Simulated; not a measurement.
# YSb3, PBE: a self-consistent calculation at fixed positions

Program: an electronic-structure code (development build), plane waves with its own PAW datasets. The cell is a known structure type with other elements put in, at an estimated volume. It was generated, and needn't be a real material.

## Input

Lengths are in Å, energies in eV and positions fractional. Keys for the starting density, mixing and convergence are left out.

```yaml
crystal:
  lattice:
    - [4.760349, 0.0, 0.0]
    - [0.0, 4.760349, 0.0]
    - [0.0, 0.0, 4.760349]
  atoms:
    - { symbol: "Y", position: [0.0, 0.0, 0.0] }
    - { symbol: Sb, position: [0.0, 0.5, 0.5] }
    - { symbol: Sb, position: [0.5, 0.0, 0.5] }
    - { symbol: Sb, position: [0.5, 0.5, 0.0] }
kpoints:
  mp_grid: { grid: [4, 4, 4], shift: [0.0, 0.0, 0.0] }
magnetization:
  spin_polarized: false
scf:
  occupations: { method: cold, width: 0.0941 }
  lower_state_search: "off"
hamiltonian:
  pseudopotentials: { kind: paw }
  xc: pbe
basis:
  ecutwfc: 420
```

## Result

- Free energy: -23303.7166 eV per cell, -5825.9291 eV per atom (its zero depends on the PAW datasets)
- Energy extrapolated to zero smearing: -23303.7174 eV per cell
- Valence electrons: 56
- k-points at the start of the run: 10
- Spin: not polarised

Electrons near each atom are the smooth valence density's integral over a sphere (radii in Å: Y 1.40, Sb 1.40). The spheres may overlap, only waves up to 11 Å⁻¹ are summed, and the values aren't ionic charges.

| Atom | Electrons |
|---|---|
| Y 1 | 8.78 |
| Sb 2 | 13.05 |
| Sb 3 | 13.05 |
| Sb 4 | 13.05 |

Long-wave Fourier components of the smooth valence density, as its integral over the cell times exp(-iG·r), in electrons:

| h k l | d, Å | Re | Im |
|---|---|---|---|
| 0 0 1 | 4.760 | -4.10 | 0.00 |
| 0 1 0 | 4.760 | -4.10 | 0.00 |
| 1 0 0 | 4.760 | -4.10 | 0.00 |
| 0 1 1 | 3.366 | -3.87 | 0.00 |
| 0 1 -1 | 3.366 | -3.87 | 0.00 |
| 1 0 1 | 3.366 | -3.87 | 0.00 |
| 1 0 -1 | 3.366 | -3.87 | 0.00 |
| 1 1 0 | 3.366 | -3.87 | 0.00 |
| 1 -1 0 | 3.366 | -3.87 | 0.00 |
| 1 1 1 | 2.748 | 29.2 | 0.00 |
| 1 1 -1 | 2.748 | 29.2 | 0.00 |
| 1 -1 1 | 2.748 | 29.2 | 0.00 |
| 1 -1 -1 | 2.748 | 29.2 | 0.00 |
| 0 0 2 | 2.380 | 25.1 | 0.00 |

This state isn't known to be the ground state.
